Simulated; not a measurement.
# Ce2Ag2Mg4ZrNi4Sn, PBE: a self-consistent calculation at fixed positions

Program: an electronic-structure code (development build), plane waves with its own PAW datasets. The cell is a stack of two films. It was generated, and needn't be a real material.

## Input

Lengths are in Å, energies in eV and positions fractional. Keys for the starting density, mixing and convergence are left out.

```yaml
crystal:
  lattice:
    - [5.074756, -0.088236, 0.192682]
    - [2.460964, 4.531994, 0.174944]
    - [0.52559, 0.247579, 13.271649]
  atoms:
    - { symbol: Ce, position: [0.783451, 0.232475, 0.204293] }
    - { symbol: Ce, position: [0.14326, 0.565291, 0.540094] }
    - { symbol: Ag, position: [0.133054, 0.557645, 0.039825] }
    - { symbol: Ag, position: [0.466226, 0.89546, 0.367924] }
    - { symbol: Mg, position: [0.485367, 0.891014, 0.118936] }
    - { symbol: Mg, position: [0.784632, 0.248827, 0.453643] }
    - { symbol: Mg, position: [0.132411, 0.555323, 0.294555] }
    - { symbol: Mg, position: [0.470166, 0.874417, 0.616172] }
    - { symbol: Zr, position: [0.554721, 0.738506, 0.848361] }
    - { symbol: Ni, position: [0.060754, 0.214009, 0.748325] }
    - { symbol: Ni, position: [0.047725, 0.742499, 0.751139] }
    - { symbol: Ni, position: [0.566237, 0.240815, 0.749363] }
    - { symbol: Ni, position: [0.217133, 0.39761, 0.883858] }
    - { symbol: Sn, position: [0.8956, 0.058475, 0.913674] }
kpoints:
  mp_grid: { grid: [4, 4, 2], shift: [0.5, 0.0, 0.0] }
magnetization:
  spin_polarized: false
scf:
  occupations: { method: fermi_dirac }
  lower_state_search: "off"
hamiltonian:
  pseudopotentials: { kind: paw }
  xc: pbe
basis:
  ecutwfc: 420
```

## Result

- Free energy: -69593.8487 eV per cell, -4970.9892 eV per atom (its zero depends on the PAW datasets)
- Energy extrapolated to zero smearing: -69593.4174 eV per cell
- Valence electrons: 200
- k-points at the start of the run: 16
- Spin: not polarised

Electrons near each atom are the smooth valence density's integral over a sphere (radii in Å: Ce 1.40, Ag 1.40, Mg 1.40, Zr 1.40, Ni 1.38, Sn 1.40). The spheres may overlap, only waves up to 11 Å⁻¹ are summed, and the values aren't ionic charges.

| Atom | Electrons |
|---|---|
| Ce 1 | 9.32 |
| Ce 2 | 9.35 |
| Ag 3 | 18.15 |
| Ag 4 | 17.96 |
| Mg 5 | 8.86 |
| Mg 6 | 8.89 |
| Mg 7 | 8.89 |
| Mg 8 | 8.97 |
| Zr 9 | 9.88 |
| Ni 10 | 17.71 |
| Ni 11 | 17.71 |
| Ni 12 | 17.60 |
| Ni 13 | 17.89 |
| Sn 14 | 12.38 |

Long-wave Fourier components of the smooth valence density, as its integral over the cell times exp(-iG·r), in electrons:

| h k l | d, Å | Re | Im |
|---|---|---|---|
| 0 0 1 | 13.235 | 16.8 | 42.7 |
| 0 0 2 | 6.618 | -30.9 | 27.8 |
| 0 1 0 | 4.572 | -3.36 | -3.90 |
| 1 0 0 | 4.497 | 11.4 | -24.1 |
| 0 0 3 | 4.412 | -3.97 | -32.2 |
| 0 1 1 | 4.372 | 2.86 | -5.62 |
| 1 1 0 | 4.361 | -12.8 | 22.0 |
| 1 0 1 | 4.326 | 26.9 | 6.78 |
| 0 1 -1 | 4.271 | -32.0 | -3.49 |
| 1 1 1 | 4.252 | -20.4 | 26.8 |
| 1 0 -1 | 4.194 | 9.57 | -29.0 |
| 1 1 -1 | 4.041 | 12.0 | 15.4 |
| 0 1 2 | 3.830 | -2.71 | 13.7 |
| 1 0 2 | 3.811 | 1.97 | -2.60 |

This state isn't known to be the ground state.
